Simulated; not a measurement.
# Sr2Pd4, a composed functional: a self-consistent calculation at fixed positions

Program: an electronic-structure code (development build), plane waves with its own PAW datasets. The cell matches entry 2310982 of the Crystallography Open Database, at 0.994 times its volume per atom.

## Input

Lengths are in Å, energies in eV and positions fractional. Keys for the starting density, mixing and convergence are left out.

```yaml
crystal:
  lattice:
    - [0.0, 3.90459712, 3.90459712]
    - [3.90459712, 0.0, 3.90459712]
    - [3.90459712, 3.90459712, 0.0]
  atoms:
    - { symbol: Sr, position: [0.0, 0.0, 0.0] }
    - { symbol: Sr, position: [0.25, 0.25, 0.25] }
    - { symbol: Pd, position: [0.625, 0.625, 0.625] }
    - { symbol: Pd, position: [0.125, 0.625, 0.625] }
    - { symbol: Pd, position: [0.625, 0.625, 0.125] }
    - { symbol: Pd, position: [0.625, 0.125, 0.625] }
kpoints:
  mp_grid: { grid: [4, 4, 4], shift: [0.0, 0.0, 0.0] }
magnetization:
  spin_polarized: false
scf:
  occupations: { method: fermi_dirac }
  lower_state_search: "off"
hamiltonian:
  pseudopotentials: { kind: paw }
  xc:
    exchange: { pbe: { weight: 1.0, kappa: 1.018, mu: 0.124 } }
    correlation: pbe
basis:
  ecutwfc: 420
```

## Result

- Free energy: -34574.3876 eV per cell, -5762.3979 eV per atom (its zero depends on the PAW datasets)
- Energy extrapolated to zero smearing: -34574.3424 eV per cell
- Valence electrons: 92
- k-points at the start of the run: 8
- Spin: not polarised

Electrons near each atom are the smooth valence density's integral over a sphere (radii in Å: Sr 1.40, Pd 1.40). The spheres may overlap, only waves up to 11 Å⁻¹ are summed, and the values aren't ionic charges.

| Atom | Electrons |
|---|---|
| Sr 1 | 8.14 |
| Sr 2 | 8.14 |
| Pd 3 | 17.31 |
| Pd 4 | 17.31 |
| Pd 5 | 17.31 |
| Pd 6 | 17.31 |

Long-wave Fourier components of the smooth valence density, as its integral over the cell times exp(-iG·r), in electrons:

| h k l | d, Å | Re | Im |
|---|---|---|---|
| 0 0 1 | 4.509 | -14.1 | 14.1 |
| 0 1 0 | 4.509 | -14.1 | 14.1 |
| 1 0 0 | 4.509 | -14.1 | 14.1 |
| 1 1 1 | 4.509 | -14.1 | -14.1 |
| 0 1 -1 | 2.761 | 8.22 | 0.00 |
| 1 0 -1 | 2.761 | 8.22 | 0.00 |
| 1 1 2 | 2.761 | 8.22 | 0.00 |
| 1 2 1 | 2.761 | 8.22 | 0.00 |
| 1 -1 0 | 2.761 | 8.22 | 0.00 |
| 2 1 1 | 2.761 | 8.22 | 0.00 |
| 0 1 2 | 2.355 | 16.3 | 16.3 |
| 0 2 1 | 2.355 | 16.3 | 16.3 |
| 1 0 2 | 2.355 | 16.3 | 16.3 |
| 1 2 2 | 2.355 | 16.3 | -16.3 |

This state isn't known to be the ground state.
